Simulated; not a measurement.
# Rh3S2Sn2, PBE: a self-consistent calculation at fixed positions

Program: an electronic-structure code (development build), plane waves with its own PAW datasets. The cell is a known structure type with other elements put in, at an estimated volume. It was generated, and needn't be a real material.

## Input

Lengths are in Å, energies in eV and positions fractional. Keys for the starting density, mixing and convergence are left out.

```yaml
crystal:
  lattice:
    - [2.697227, 4.67173, 0.0]
    - [-2.697227, 4.67173, 0.0]
    - [0.0, -3.114483, 4.406065]
  atoms:
    - { symbol: Rh, position: [0.0, 0.0, 0.5] }
    - { symbol: Rh, position: [0.5, 0.0, 0.5] }
    - { symbol: Rh, position: [0.0, 0.5, 0.5] }
    - { symbol: S, position: [0.283, 0.283, 0.849] }
    - { symbol: S, position: [0.717, 0.717, 0.151] }
    - { symbol: Sn, position: [0.5, 0.5, 0.5] }
    - { symbol: Sn, position: [0.0, 0.0, 0.0] }
kpoints:
  mp_grid: { grid: [4, 4, 4], shift: [0.0, 0.0, 0.0] }
magnetization:
  spin_polarized: false
scf:
  occupations: { method: gaussian, width: 0.0104 }
  lower_state_search: "off"
hamiltonian:
  pseudopotentials: { kind: paw }
  xc: pbe
basis:
  ecutwfc: 420
```

## Result

- Free energy: -33063.2013 eV per cell, -4723.3145 eV per atom (its zero depends on the PAW datasets)
- Energy extrapolated to zero smearing: -33063.2010 eV per cell
- Valence electrons: 91
- k-points at the start of the run: 13
- Spin: not polarised

Electrons near each atom are the smooth valence density's integral over a sphere (radii in Å: Rh 1.40, S 1.32, Sn 1.40). The spheres may overlap, only waves up to 11 Å⁻¹ are summed, and the values aren't ionic charges.

| Atom | Electrons |
|---|---|
| Rh 1 | 16.95 |
| Rh 2 | 16.95 |
| Rh 3 | 16.95 |
| S 4 | 5.91 |
| S 5 | 5.91 |
| Sn 6 | 12.38 |
| Sn 7 | 12.37 |

Long-wave Fourier components of the smooth valence density, as its integral over the cell times exp(-iG·r), in electrons:

| h k l | d, Å | Re | Im |
|---|---|---|---|
| 0 0 1 | 4.406 | -35.9 | 0.00 |
| 1 1 -1 | 4.405 | 11.9 | 0.00 |
| 0 1 0 | 4.405 | 11.9 | 0.00 |
| 1 0 0 | 4.405 | 11.9 | 0.00 |
| 0 1 -1 | 3.815 | 0.25 | 0.00 |
| 1 0 -1 | 3.815 | 0.25 | 0.00 |
| 1 1 0 | 3.815 | 0.25 | 0.00 |
| 0 1 1 | 2.698 | 7.80 | 0.00 |
| 1 0 1 | 2.698 | 7.80 | 0.00 |
| 1 1 -2 | 2.698 | 7.80 | 0.00 |
| 1 2 -1 | 2.697 | 9.14 | 0.00 |
| 2 1 -1 | 2.697 | 9.14 | 0.00 |
| 1 -1 0 | 2.697 | 9.14 | 0.00 |
| 0 1 -2 | 2.301 | 5.49 | 0.00 |

This state isn't known to be the ground state.
